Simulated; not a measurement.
# K2Co2Ge2O8, a composed functional: a self-consistent calculation at fixed positions

Program: an electronic-structure code (development build), plane waves with its own PAW datasets. The cell is a known structure type with other elements put in, at an estimated volume. It was generated, and needn't be a real material.

## Input

Lengths are in Å, energies in eV and positions fractional. Keys for the starting density, mixing and convergence are left out.

```yaml
crystal:
  lattice:
    - [2.5528108, 4.4215944, 0.0]
    - [-2.5528108, 4.4215944, 0.0]
    - [0.0, 0.0, 8.61926263]
  atoms:
    - { symbol: K, position: [0.0, 0.0, 0.25] }
    - { symbol: K, position: [0.0, 0.0, 0.75] }
    - { symbol: Co, position: [0.33333, 0.33334, 0.0594] }
    - { symbol: Co, position: [0.66667, 0.66666, 0.5594] }
    - { symbol: Ge, position: [0.33333, 0.33334, 0.4416] }
    - { symbol: Ge, position: [0.66667, 0.66666, 0.9416] }
    - { symbol: O, position: [0.616, 0.395, 0.0] }
    - { symbol: O, position: [0.989, 0.616, 0.0] }
    - { symbol: O, position: [0.395, 0.989, 0.0] }
    - { symbol: O, position: [0.011, 0.605, 0.5] }
    - { symbol: O, position: [0.605, 0.384, 0.5] }
    - { symbol: O, position: [0.384, 0.011, 0.5] }
    - { symbol: O, position: [0.33333, 0.33334, 0.26] }
    - { symbol: O, position: [0.66667, 0.66666, 0.76] }
kpoints:
  mp_grid: { grid: [4, 4, 2], shift: [0.0, 0.0, 0.0] }
magnetization:
  spin_polarized: false
scf:
  occupations: { method: fermi_dirac }
  lower_state_search: "off"
hamiltonian:
  pseudopotentials: { kind: paw }
  xc: { exchange: pbe, correlation: lda }
basis:
  ecutwfc: 420
```

## Result

- Free energy: -26682.3172 eV per cell, -1905.8798 eV per atom (its zero depends on the PAW datasets)
- Energy extrapolated to zero smearing: -26682.0952 eV per cell
- Valence electrons: 128
- k-points at the start of the run: 8
- Spin: not polarised

Electrons near each atom are the smooth valence density's integral over a sphere (radii in Å: K 1.40, Co 1.39, Ge 1.40, O 0.95). The spheres may overlap, only waves up to 11 Å⁻¹ are summed, and the values aren't ionic charges.

| Atom | Electrons |
|---|---|
| K 1 | 7.83 |
| K 2 | 7.83 |
| Co 3 | 19.05 |
| Co 4 | 19.05 |
| Ge 5 | 17.39 |
| Ge 6 | 17.39 |
| O 7 | 6.00 |
| O 8 | 6.00 |
| O 9 | 6.00 |
| O 10 | 6.00 |
| O 11 | 6.00 |
| O 12 | 6.00 |
| O 13 | 6.05 |
| O 14 | 6.05 |

Long-wave Fourier components of the smooth valence density, as its integral over the cell times exp(-iG·r), in electrons:

| h k l | d, Å | Re | Im |
|---|---|---|---|
| 0 1 0 | 4.422 | -23.6 | 0.00 |
| 1 0 0 | 4.422 | -23.6 | 0.00 |
| 1 1 0 | 4.422 | -23.6 | 0.00 |
| 0 0 2 | 4.310 | 46.0 | -3.12 |
| 0 1 1 | 3.934 | -24.5 | -3.15 |
| 0 1 -1 | 3.934 | 24.5 | -3.15 |
| 1 0 1 | 3.934 | -24.5 | -3.15 |
| 1 0 -1 | 3.934 | 24.5 | -3.15 |
| 1 1 1 | 3.934 | 24.5 | 3.15 |
| 1 1 -1 | 3.934 | -24.5 | 3.15 |
| 0 1 2 | 3.086 | -27.1 | 1.50 |
| 0 1 -2 | 3.086 | -27.1 | -1.50 |
| 1 0 2 | 3.086 | -27.1 | 1.50 |
| 1 0 -2 | 3.086 | -27.1 | -1.50 |

This state isn't known to be the ground state.
